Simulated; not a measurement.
# Pb2W2O8, PBE +U: a self-consistent calculation at fixed positions

Program: an electronic-structure code (development build), plane waves with its own PAW datasets. The cell matches entry 9009814 of the Crystallography Open Database, at 1.017 times its volume per atom.

## Input

Lengths are in Å, energies in eV and positions fractional. Keys for the starting density, mixing and convergence are left out.

```yaml
crystal:
  lattice:
    - [-2.74516888, 2.74516888, 6.03489648]
    - [2.74516888, -2.74516888, 6.03489648]
    - [2.74516888, 2.74516888, -6.03489648]
  atoms:
    - { symbol: Pb, position: [0.875, 0.625, 0.25] }
    - { symbol: Pb, position: [0.125, 0.375, 0.75] }
    - { symbol: W, position: [0.375, 0.125, 0.25] }
    - { symbol: W, position: [0.625, 0.875, 0.75] }
    - { symbol: O, position: [0.15343, 0.27435, 0.34126] }
    - { symbol: O, position: [0.77435, 0.93309, 0.12092] }
    - { symbol: O, position: [0.43309, 0.81217, 0.15874] }
    - { symbol: O, position: [0.31217, 0.65343, 0.37908] }
    - { symbol: O, position: [0.84657, 0.72565, 0.65874] }
    - { symbol: O, position: [0.22565, 0.06691, 0.87908] }
    - { symbol: O, position: [0.56691, 0.18783, 0.84126] }
    - { symbol: O, position: [0.68783, 0.34657, 0.62092] }
kpoints:
  mp_grid: { grid: [4, 4, 5], shift: [0.0, 0.0, 0.0] }
magnetization:
  spin_polarized: false
scf:
  occupations: { method: fermi_dirac, width: 0.026 }
hamiltonian:
  pseudopotentials: { kind: paw }
  xc: pbe
  hubbard:
    projectors: all-electron-ortho-atomic
    sites: [{ species: W, l: d, u: 2.31, j: 0.48 }]
basis:
  ecutwfc: 420
```

## Result

- Free energy: -49121.0773 eV per cell, -4093.4231 eV per atom (its zero depends on the PAW datasets)
- Energy extrapolated to zero smearing: -49121.0773 eV per cell
- Valence electrons: 104
- k-points at the start of the run: 42
- Spin: not polarised

Electrons near each atom are the smooth valence density's integral over a sphere (radii in Å: Pb 1.40, W 1.40, O 0.95). The spheres may overlap, only waves up to 11 Å⁻¹ are summed, and the values aren't ionic charges.

| Atom | Electrons |
|---|---|
| Pb 1 | 11.74 |
| Pb 2 | 11.74 |
| W 3 | 14.05 |
| W 4 | 14.05 |
| O 5 | 5.76 |
| O 6 | 5.76 |
| O 7 | 5.76 |
| O 8 | 5.76 |
| O 9 | 5.76 |
| O 10 | 5.76 |
| O 11 | 5.76 |
| O 12 | 5.76 |

Eigenvalues of the Hubbard occupation matrices (for one spin):

- W 3 5d: 0.37 0.38 0.38 0.38 0.39
- W 4 5d: 0.37 0.38 0.38 0.38 0.39

Long-wave Fourier components of the smooth valence density, as its integral over the cell times exp(-iG·r), in electrons:

| h k l | d, Å | Re | Im |
|---|---|---|---|
| 0 1 0 | 4.998 | 6.04 | 0.00 |
| 0 1 -1 | 4.998 | 6.04 | 0.00 |
| 1 0 0 | 4.998 | -6.04 | 0.00 |
| 1 0 -1 | 4.998 | 6.04 | 0.00 |
| 0 2 -1 | 3.265 | 33.1 | 0.00 |
| 1 1 0 | 3.265 | -33.1 | 0.00 |
| 1 1 -2 | 3.265 | 33.1 | 0.00 |
| 2 0 -1 | 3.265 | -33.1 | 0.00 |
| 1 2 -2 | 3.245 | 6.83 | 0.00 |
| 1 2 -1 | 3.245 | -6.83 | 0.00 |
| 2 1 -2 | 3.245 | -6.83 | 0.00 |
| 2 1 -1 | 3.245 | -6.83 | 0.00 |
| 2 2 -2 | 3.017 | -12.6 | 0.00 |
| 1 -1 1 | 2.745 | -7.00 | 0.00 |

This state isn't known to be the ground state.
